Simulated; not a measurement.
# Si2Cu4Ag2Se8, a composed functional: a self-consistent calculation at fixed positions

Program: an electronic-structure code (development build), plane waves with its own PAW datasets. The cell is a known structure type with other elements put in, at an estimated volume. It was generated, and needn't be a real material.

## Input

Lengths are in Å, energies in eV and positions fractional. Keys for the starting density, mixing and convergence are left out.

```yaml
crystal:
  lattice:
    - [7.97487, 0.0, 0.0]
    - [0.0, 6.815691, 0.0]
    - [0.0, 0.0, 6.524893]
  atoms:
    - { symbol: Si, position: [0.0, 0.3233, 0.0018] }
    - { symbol: Si, position: [0.5, 0.6767, 0.5018] }
    - { symbol: Cu, position: [0.25326, 0.17867, 0.4933] }
    - { symbol: Cu, position: [0.24674, 0.82133, 0.9933] }
    - { symbol: Cu, position: [0.74674, 0.17867, 0.4933] }
    - { symbol: Cu, position: [0.75326, 0.82133, 0.9933] }
    - { symbol: Ag, position: [0.0, 0.6538, 0.505] }
    - { symbol: Ag, position: [0.5, 0.3462, 0.005] }
    - { symbol: Se, position: [0.23096, 0.16073, 0.12308] }
    - { symbol: Se, position: [0.26904, 0.83927, 0.62308] }
    - { symbol: Se, position: [0.76904, 0.16073, 0.12308] }
    - { symbol: Se, position: [0.73096, 0.83927, 0.62308] }
    - { symbol: Se, position: [0.0, 0.30609, 0.65144] }
    - { symbol: Se, position: [0.5, 0.69391, 0.15144] }
    - { symbol: Se, position: [0.0, 0.64227, 0.1092] }
    - { symbol: Se, position: [0.5, 0.35773, 0.6092] }
kpoints:
  mp_grid: { grid: [3, 3, 3], shift: [0.5, 0.0, 0.0] }
magnetization:
  spin_polarized: false
scf:
  occupations: { method: cold, width: 0.0259 }
  lower_state_search: "off"
hamiltonian:
  pseudopotentials: { kind: paw }
  xc: { exchange: r2scan, correlation: pbesol }
basis:
  ecutwfc: 500
```

## Result

- Free energy: -86929.2755 eV per cell, -5433.0797 eV per atom (its zero depends on the PAW datasets)
- Energy extrapolated to zero smearing: -86929.2756 eV per cell
- Valence electrons: 250
- k-points at the start of the run: 8
- Spin: not polarised

Electrons near each atom are the smooth valence density's integral over a sphere (radii in Å: Si 1.40, Cu 1.40, Ag 1.40, Se 1.40). The spheres may overlap, only waves up to 11 Å⁻¹ are summed, and the values aren't ionic charges.

| Atom | Electrons |
|---|---|
| Si 1 | 3.61 |
| Si 2 | 3.61 |
| Cu 3 | 18.50 |
| Cu 4 | 18.50 |
| Cu 5 | 18.50 |
| Cu 6 | 18.50 |
| Ag 7 | 18.10 |
| Ag 8 | 18.10 |
| Se 9 | 15.22 |
| Se 10 | 15.22 |
| Se 11 | 15.22 |
| Se 12 | 15.22 |
| Se 13 | 15.25 |
| Se 14 | 15.25 |
| Se 15 | 15.25 |
| Se 16 | 15.25 |

Long-wave Fourier components of the smooth valence density, as its integral over the cell times exp(-iG·r), in electrons:

| h k l | d, Å | Re | Im |
|---|---|---|---|
| 0 1 0 | 6.816 | 11.3 | 0.00 |
| 1 1 0 | 5.181 | 0.00 | 13.8 |
| 1 -1 0 | 5.181 | 0.00 | -13.8 |
| 1 0 1 | 5.050 | -16.3 | 1.40 |
| 1 0 -1 | 5.050 | -16.3 | -1.40 |
| 0 1 1 | 4.713 | -1.38 | 28.8 |
| 0 1 -1 | 4.713 | 1.38 | 28.8 |
| 1 1 1 | 4.058 | 11.1 | 0.12 |
| 1 1 -1 | 4.058 | 11.1 | -0.12 |
| 1 -1 1 | 4.058 | 11.1 | 0.12 |
| 1 -1 -1 | 4.058 | 11.1 | -0.12 |
| 2 0 0 | 3.987 | -29.9 | 0.00 |
| 2 1 0 | 3.442 | -90.9 | 0.00 |
| 2 -1 0 | 3.442 | -90.9 | 0.00 |

This state isn't known to be the ground state.
